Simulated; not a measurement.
# Pd6Cm2, a composed functional: a self-consistent calculation at fixed positions

Program: an electronic-structure code (development build), plane waves with its own PAW datasets. The cell is strained, with displaced atoms. It was generated, and needn't be a real material.

## Input

Lengths are in Å, energies in eV and positions fractional. Keys for the starting density, mixing and convergence are left out.

```yaml
crystal:
  lattice:
    - [8.442876, -0.104716, -0.017008]
    - [-0.052358, 4.117526, 0.077637]
    - [-0.008504, 0.077637, 4.157891]
  atoms:
    - { symbol: Pd, position: [0.991897, 0.492644, 0.50044] }
    - { symbol: Pd, position: [0.49971, 0.502121, 0.487013] }
    - { symbol: Pd, position: [0.25075, 0.997667, 0.517359] }
    - { symbol: Pd, position: [0.756717, 0.999873, 0.490368] }
    - { symbol: Pd, position: [0.258527, 0.501914, 0.989893] }
    - { symbol: Pd, position: [0.748372, 0.495544, 0.991088] }
    - { symbol: Cm, position: [0.001415, 0.016346, 0.008472] }
    - { symbol: Cm, position: [0.506095, 0.990484, 0.999733] }
kpoints:
  mp_grid: { grid: [2, 5, 4], shift: [0.5, 0.0, 0.0] }
magnetization:
  spin_polarized: false
scf:
  occupations: { method: gaussian, width: 0.0618 }
  lower_state_search: "off"
hamiltonian:
  pseudopotentials: { kind: paw }
  xc: { exchange: { rpbe: 0.15, rpw86: 0.85 }, correlation: lda }
basis:
  ecutwfc: 420
```

## Result

- Free energy: -75186.7397 eV per cell, -9398.3425 eV per atom (its zero depends on the PAW datasets)
- Energy extrapolated to zero smearing: -75186.7187 eV per cell
- Valence electrons: 144
- k-points at the start of the run: 20
- Spin: not polarised

Electrons near each atom are the smooth valence density's integral over a sphere (radii in Å: Pd 1.40, Cm 1.40). The spheres may overlap, only waves up to 11 Å⁻¹ are summed, and the values aren't ionic charges.

| Atom | Electrons |
|---|---|
| Pd 1 | 17.37 |
| Pd 2 | 17.37 |
| Pd 3 | 17.33 |
| Pd 4 | 17.37 |
| Pd 5 | 17.34 |
| Pd 6 | 17.37 |
| Cm 7 | 15.63 |
| Cm 8 | 15.64 |

Long-wave Fourier components of the smooth valence density, as its integral over the cell times exp(-iG·r), in electrons:

| h k l | d, Å | Re | Im |
|---|---|---|---|
| 1 0 0 | 8.441 | -0.46 | 1.32 |
| 2 0 0 | 4.220 | -3.35 | 2.90 |
| 0 0 1 | 4.156 | -3.29 | 0.61 |
| 0 1 0 | 4.114 | -3.48 | -1.01 |
| 1 -1 0 | 3.735 | 0.64 | 2.37 |
| 1 0 -1 | 3.733 | -3.80 | -0.74 |
| 1 0 1 | 3.723 | 0.98 | 0.07 |
| 1 1 0 | 3.663 | 2.07 | -3.02 |
| 2 -1 0 | 2.984 | -4.26 | -1.25 |
| 0 1 1 | 2.980 | -4.16 | -0.78 |
| 2 0 -1 | 2.966 | -4.09 | 1.16 |
| 2 0 1 | 2.956 | -4.15 | -5.54 |
| 2 1 0 | 2.910 | -4.19 | -2.76 |
| 0 1 -1 | 2.871 | -4.13 | 0.00 |

This state isn't known to be the ground state.
